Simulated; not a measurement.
# TeNa2, a composed functional: a self-consistent calculation at fixed positions

Program: an electronic-structure code (development build), plane waves with its own PAW datasets. The cell is a crystal's, with a point defect. It was generated, and needn't be a real material.

## Input

Lengths are in Å, energies in eV and positions fractional. Keys for the starting density, mixing and convergence are left out.

```yaml
crystal:
  lattice:
    - [0.00576, 3.590561, 3.5363]
    - [3.593926, 0.006409, 3.535651]
    - [3.636279, 3.632265, -0.035944]
  atoms:
    - { symbol: Te, position: [0.216884, 0.283591, 0.264986] }
    - { symbol: Na, position: [0.719817, 0.739461, 0.807203] }
    - { symbol: Na, position: [0.990544, 0.021891, 0.011459] }
kpoints:
  mp_grid: { grid: [4, 4, 4], shift: [0.5, 0.0, 0.5] }
magnetization:
  spin_polarized: false
scf:
  occupations: { method: fermi_dirac }
  lower_state_search: "off"
hamiltonian:
  pseudopotentials: { kind: paw }
  xc: { exchange: r2scan, correlation: pbesol }
basis:
  ecutwfc: 500
```

## Result

- Free energy: -9988.2717 eV per cell, -3329.4239 eV per atom (its zero depends on the PAW datasets)
- Energy extrapolated to zero smearing: -9988.2717 eV per cell
- Valence electrons: 34
- k-points at the start of the run: 32
- Spin: not polarised

Electrons near each atom are the smooth valence density's integral over a sphere (radii in Å: Te 1.40, Na 1.40). The spheres may overlap, only waves up to 11 Å⁻¹ are summed, and the values aren't ionic charges.

| Atom | Electrons |
|---|---|
| Te 1 | 14.16 |
| Na 2 | 8.14 |
| Na 3 | 8.29 |

Long-wave Fourier components of the smooth valence density, as its integral over the cell times exp(-iG·r), in electrons:

| h k l | d, Å | Re | Im |
|---|---|---|---|
| 0 0 1 | 4.193 | 8.85 | -5.65 |
| 1 1 1 | 4.137 | 7.68 | 3.51 |
| 1 0 0 | 4.129 | 8.43 | -4.05 |
| 0 1 0 | 4.128 | 4.28 | -5.37 |
| 0 1 1 | 3.612 | -10.2 | 3.84 |
| 1 0 1 | 3.608 | -10.7 | -0.13 |
| 1 1 0 | 3.554 | -10.5 | -2.30 |
| 1 1 2 | 2.570 | 19.5 | -5.67 |
| 1 0 -1 | 2.546 | 19.0 | 6.40 |
| 0 1 -1 | 2.544 | 19.7 | 1.23 |
| 1 -1 0 | 2.536 | 19.4 | 5.17 |
| 1 2 1 | 2.520 | 19.5 | -4.34 |
| 2 1 1 | 2.519 | 20.0 | 0.83 |
| 0 1 2 | 2.191 | 4.54 | -0.01 |

This state isn't known to be the ground state.
